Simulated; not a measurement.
# Si4Gd4Co2, PBE +U: a self-consistent calculation at fixed positions

Program: an electronic-structure code (development build), plane waves with its own PAW datasets. The cell is strained, with displaced atoms. It was generated, and needn't be a real material.

## Input

Lengths are in Å, energies in eV and positions fractional. Keys for the starting density, mixing and convergence are left out.

```yaml
crystal:
  lattice:
    - [0.037487, 4.127199, 0.111013]
    - [5.277802, -2.016038, 0.032014]
    - [-0.508047, 1.825325, -9.061647]
  atoms:
    - { symbol: Si, position: [0.302666, 0.264456, 0.558889] }
    - { symbol: Si, position: [0.606631, 0.723335, 0.451394] }
    - { symbol: Gd, position: [0.16894, 0.320983, 0.909676] }
    - { symbol: Gd, position: [0.83228, 0.715717, 0.115203] }
    - { symbol: Gd, position: [0.002354, 0.675263, 0.644497] }
    - { symbol: Gd, position: [0.003824, 0.316674, 0.331173] }
    - { symbol: Co, position: [0.301077, 0.968243, 0.376783] }
    - { symbol: Co, position: [0.700554, 0.06934, 0.602632] }
    - { symbol: Si, position: [0.455344, 0.862383, 0.882189] }
    - { symbol: Si, position: [0.47729, 0.115888, 0.127143] }
kpoints:
  mp_grid: { grid: [5, 4, 2], shift: [0.5, 0.5, 0.0] }
magnetization:
  spin_polarized: true
scf:
  occupations: { method: gaussian, width: 0.2192 }
hamiltonian:
  pseudopotentials: { kind: paw }
  xc: pbe
  hubbard:
    projectors: atomic
    sites:
      - { species: Co, l: d, u_eff: 3.96 }
      - { species: Gd, l: f, u_eff: 4.95 }
basis:
  ecutwfc: 420
```

## Result

- Free energy: -50124.9770 eV per cell, -5012.4977 eV per atom (its zero depends on the PAW datasets)
- Energy extrapolated to zero smearing: -50124.9193 eV per cell
- Valence electrons: 122
- k-points at the start of the run: 20
- Spin: collinear
- Total spin moment of the cell: about 29.7 μB

Electrons near each atom are the smooth valence density's integral over a sphere (radii in Å: Si 1.40, Gd 1.40, Co 1.39). The spheres may overlap, only waves up to 11 Å⁻¹ are summed, and the values aren't ionic charges. The spin moments are the program's own, from other spheres that don't overlap.

| Atom | Electrons | Spin moment, μB |
|---|---|---|
| Si 1 | 3.69 | -0.01 |
| Si 2 | 3.66 | -0.01 |
| Gd 3 | 15.69 | 7.22 |
| Gd 4 | 15.77 | 7.25 |
| Gd 5 | 15.85 | 7.03 |
| Gd 6 | 15.87 | 7.08 |
| Co 7 | 16.84 | -1.48 |
| Co 8 | 16.89 | 1.13 |
| Si 9 | 3.26 | -0.05 |
| Si 10 | 3.45 | -0.05 |

Long-wave Fourier components of the smooth valence density, as its integral over the cell times exp(-iG·r), in electrons:

| h k l | d, Å | Re | Im |
|---|---|---|---|
| 0 0 1 | 9.098 | -18.3 | -5.04 |
| 0 1 0 | 5.282 | 10.0 | -2.42 |
| 0 1 -1 | 4.721 | -18.6 | 4.90 |
| 0 0 2 | 4.549 | 5.26 | -2.53 |
| 0 1 1 | 4.429 | -18.8 | -2.15 |
| 1 0 0 | 3.835 | 22.7 | -1.88 |
| 1 -1 0 | 3.757 | -10.2 | 0.88 |
| 1 -1 1 | 3.724 | 18.2 | -0.58 |
| 1 0 1 | 3.719 | -1.44 | -2.99 |
| 0 1 -2 | 3.579 | -23.3 | -1.42 |
| 1 0 -1 | 3.374 | 5.86 | -0.93 |
| 0 1 2 | 3.328 | 31.5 | -1.01 |
| 1 -1 -1 | 3.266 | 32.9 | 5.92 |
| 1 -1 2 | 3.202 | -9.18 | 3.46 |

This state isn't known to be the ground state.
